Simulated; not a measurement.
# Ba2MnUO6, r2SCAN: a self-consistent calculation at fixed positions

Program: an electronic-structure code (development build), plane waves with its own PAW datasets. The cell matches entry 1001128 of the Crystallography Open Database, at 1.025 times its volume per atom.

## Input

Lengths are in Å, energies in eV and positions fractional. Keys for the starting density, mixing and convergence are left out.

```yaml
crystal:
  lattice:
    - [0.0, 4.27004266, 4.27004266]
    - [4.27004266, 0.0, 4.27004266]
    - [4.27004266, 4.27004266, 0.0]
  atoms:
    - { symbol: Ba, position: [0.25, 0.25, 0.25], spin: 0.0 }
    - { symbol: Ba, position: [0.75, 0.75, 0.75], spin: 0.0 }
    - { symbol: Mn, position: [0.5, 0.5, 0.5], spin: 4.5 }
    - { symbol: U, position: [0.0, 0.0, 0.0], spin: 2.0 }
    - { symbol: O, position: [0.75, 0.25, 0.25], spin: 0.0 }
    - { symbol: O, position: [0.25, 0.75, 0.25], spin: 0.0 }
    - { symbol: O, position: [0.25, 0.75, 0.75], spin: 0.0 }
    - { symbol: O, position: [0.75, 0.25, 0.75], spin: 0.0 }
    - { symbol: O, position: [0.25, 0.25, 0.75], spin: 0.0 }
    - { symbol: O, position: [0.75, 0.75, 0.25], spin: 0.0 }
kpoints:
  mp_grid: { grid: [4, 4, 4], shift: [0.0, 0.0, 0.0] }
magnetization:
  spin_polarized: true
scf:
  occupations: { method: methfessel_paxton, width: 0.0307 }
hamiltonian:
  pseudopotentials: { kind: paw }
  xc: r2scan
basis:
  ecutwfc: 500
```

## Result

- Free energy: -33358.8961 eV per cell, -3335.8896 eV per atom (its zero depends on the PAW datasets)
- Energy extrapolated to zero smearing: -33358.8961 eV per cell
- Valence electrons: 85
- k-points at the start of the run: 8
- Spin: collinear
- Total spin moment of the cell: about 5.0 μB

Electrons near each atom are the smooth valence density's integral over a sphere (radii in Å: Ba 1.40, Mn 1.40, U 1.40, O 0.95). The spheres may overlap, only waves up to 11 Å⁻¹ are summed, and the values aren't ionic charges. The spin moments are the program's own, from other spheres that don't overlap.

| Atom | Electrons | Spin moment, μB |
|---|---|---|
| Ba 1 | 7.33 | 0.00 |
| Ba 2 | 7.33 | 0.00 |
| Mn 3 | 14.26 | 4.02 |
| U 4 | 11.32 | 0.36 |
| O 5 | 5.70 | 0.00 |
| O 6 | 5.70 | 0.00 |
| O 7 | 5.70 | 0.00 |
| O 8 | 5.70 | 0.00 |
| O 9 | 5.70 | 0.00 |
| O 10 | 5.70 | 0.00 |

Long-wave Fourier components of the smooth valence density, as the integral over the cell of the density times exp(-iG·r), in electrons:

| h k l | d, Å | Re | Im |
|---|---|---|---|
| 0 0 1 | 4.931 | -3.27 | 0.00 |
| 0 1 0 | 4.931 | -3.27 | 0.00 |
| 1 0 0 | 4.931 | -3.27 | 0.00 |
| 1 1 1 | 4.931 | -3.27 | 0.00 |
| 0 1 1 | 4.270 | 20.0 | 0.00 |
| 1 0 1 | 4.270 | 20.0 | 0.00 |
| 1 1 0 | 4.270 | 20.0 | 0.00 |
| 1 2 1 | 3.019 | 13.5 | 0.00 |
| 2 1 1 | 3.019 | 13.5 | 0.00 |
| 0 1 -1 | 3.019 | 13.5 | 0.00 |
| 1 0 -1 | 3.019 | 13.5 | 0.00 |
| 1 1 2 | 3.019 | 13.5 | 0.00 |
| 1 -1 0 | 3.019 | 13.5 | 0.00 |
| 0 1 2 | 2.575 | -5.38 | 0.00 |

This state isn't known to be the ground state. An open f shell has many self-consistent states, and a run often ends in a higher one.
